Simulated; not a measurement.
# H4Au2Ge4O2, PBE with spin-orbit coupling: a self-consistent calculation at fixed positions

Program: an electronic-structure code (development build), plane waves with its own PAW datasets. The cell is a known structure type with other elements put in, at an estimated volume. It was generated, and needn't be a real material.

## Input

Lengths are in Å, energies in eV and positions fractional. Keys for the starting density, mixing and convergence are left out.

```yaml
crystal:
  lattice:
    - [0.0, 3.548227, 0.0]
    - [6.331205, -1.774113, 0.0]
    - [-0.840378, 1.774113, -6.289825]
  atoms:
    - { symbol: H, position: [0.13227, 0.95199, 0.68745] }
    - { symbol: H, position: [0.86773, 0.04801, 0.31255] }
    - { symbol: H, position: [0.17372, 0.61602, 0.26858] }
    - { symbol: H, position: [0.82628, 0.38398, 0.73142] }
    - { symbol: Au, position: [0.41175, 0.6975, 0.874] }
    - { symbol: Au, position: [0.58825, 0.3025, 0.126] }
    - { symbol: Ge, position: [0.1488, 0.2684, 0.9708] }
    - { symbol: Ge, position: [0.8512, 0.7316, 0.0292] }
    - { symbol: Ge, position: [0.5492, 0.6454, 0.547] }
    - { symbol: Ge, position: [0.4508, 0.3546, 0.453] }
    - { symbol: O, position: [0.28, 0.929, 0.369] }
    - { symbol: O, position: [0.72, 0.071, 0.631] }
kpoints:
  mp_grid: { grid: [5, 3, 3], shift: [0.0, 0.5, 0.0] }
magnetization:
  noncollinear: true
  spin_orbit: true
scf:
  occupations: { method: fermi_dirac }
hamiltonian:
  pseudopotentials: { kind: paw_fr }
  xc: pbe
basis:
  ecutwfc: 420
```

## Result

- Free energy: -44723.2353 eV per cell, -3726.9363 eV per atom (its zero depends on the PAW datasets)
- Energy extrapolated to zero smearing: -44723.1719 eV per cell
- Valence electrons: 110
- k-points at the start of the run: 23
- Spin: spinor wavefunctions, with every site's spin moment under 0.01 μB

Electrons near each atom are the smooth valence density's integral over a sphere (radii in Å: H 0.66, Au 1.40, Ge 1.40, O 0.95). The spheres may overlap, only waves up to 11 Å⁻¹ are summed, and the values aren't ionic charges.

| Atom | Electrons |
|---|---|
| H 1 | 0.40 |
| H 2 | 0.40 |
| H 3 | 0.48 |
| H 4 | 0.48 |
| Au 5 | 19.06 |
| Au 6 | 19.06 |
| Ge 7 | 14.32 |
| Ge 8 | 14.32 |
| Ge 9 | 14.15 |
| Ge 10 | 14.15 |
| O 11 | 5.29 |
| O 12 | 5.29 |

Long-wave Fourier components of the smooth valence density, as its integral over the cell times exp(-iG·r), in electrons:

| h k l | d, Å | Re | Im |
|---|---|---|---|
| 0 0 1 | 6.290 | 15.7 | 0.00 |
| 0 1 0 | 6.275 | -18.6 | 0.00 |
| 0 1 -1 | 4.769 | 14.9 | 0.00 |
| 0 1 1 | 4.175 | -19.5 | 0.00 |
| 1 0 0 | 3.326 | -29.3 | 0.00 |
| 1 -1 1 | 3.326 | -29.3 | 0.00 |
| 1 0 1 | 3.266 | 19.4 | 0.00 |
| 1 -1 0 | 3.266 | 19.4 | 0.00 |
| 0 0 2 | 3.145 | 31.7 | 0.00 |
| 0 2 0 | 3.138 | -36.3 | 0.00 |
| 0 1 -2 | 2.974 | -1.83 | 0.00 |
| 0 2 -1 | 2.969 | -48.8 | 0.00 |
| 1 0 -1 | 2.696 | 12.5 | 0.00 |
| 1 -1 2 | 2.696 | 12.5 | 0.00 |

This state isn't known to be the ground state.
